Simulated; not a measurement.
# HgPrO2, a composed functional: a self-consistent calculation at fixed positions

Program: an electronic-structure code (development build), plane waves with its own PAW datasets. The cell is a known structure type with other elements put in, then strained and with its atoms displaced. It was generated, and needn't be a real material.

## Input

Lengths are in Å, energies in eV and positions fractional. Keys for the starting density, mixing and convergence are left out.

```yaml
crystal:
  lattice:
    - [2.034776, 3.552547, 0.056644]
    - [-1.939031, 3.497268, -0.009384]
    - [0.068389, -2.308489, 6.111857]
  atoms:
    - { symbol: Hg, position: [0.008156, 0.999106, 0.998351] }
    - { symbol: Pr, position: [0.606164, 0.446396, 0.490899] }
    - { symbol: O, position: [0.077553, 0.075861, 0.298086] }
    - { symbol: O, position: [0.907245, 0.883871, 0.655365] }
kpoints:
  mp_grid: { grid: [5, 5, 3], shift: [0.0, 0.5, 0.0] }
magnetization:
  spin_polarized: false
scf:
  occupations: { method: gaussian, width: 0.0108 }
  lower_state_search: "off"
hamiltonian:
  pseudopotentials: { kind: paw }
  xc: { exchange: b88, correlation: none }
basis:
  ecutwfc: 420
```

## Result

- Free energy: -21715.7301 eV per cell, -5428.9325 eV per atom (its zero depends on the PAW datasets)
- Energy extrapolated to zero smearing: -21715.7293 eV per cell
- Valence electrons: 45
- k-points at the start of the run: 38
- Spin: not polarised

Electrons near each atom are the smooth valence density's integral over a sphere (radii in Å: Hg 1.40, Pr 1.40, O 0.95). The spheres may overlap, only waves up to 11 Å⁻¹ are summed, and the values aren't ionic charges.

| Atom | Electrons |
|---|---|
| Hg 1 | 18.91 |
| Pr 2 | 10.43 |
| O 3 | 5.77 |
| O 4 | 5.63 |

Long-wave Fourier components of the smooth valence density, as its integral over the cell times exp(-iG·r), in electrons:

| h k l | d, Å | Re | Im |
|---|---|---|---|
| 0 0 1 | 6.125 | 2.56 | -1.08 |
| 1 0 0 | 3.461 | 16.9 | 3.87 |
| 1 1 -1 | 3.453 | 13.7 | 1.91 |
| 0 1 0 | 3.349 | 15.2 | -1.06 |
| 1 1 0 | 3.304 | 23.3 | -1.98 |
| 1 0 -1 | 3.233 | 18.5 | -4.99 |
| 0 1 -1 | 3.228 | 20.5 | 1.60 |
| 0 0 2 | 3.062 | 13.2 | -0.66 |
| 1 0 1 | 2.833 | 8.96 | -4.89 |
| 1 1 -2 | 2.779 | 7.87 | -2.00 |
| 0 1 1 | 2.715 | 8.80 | 0.08 |
| 1 1 1 | 2.560 | -1.21 | -1.72 |
| 0 1 -2 | 2.531 | -1.15 | 0.13 |
| 1 0 -2 | 2.491 | 0.29 | 3.95 |

This state isn't known to be the ground state.
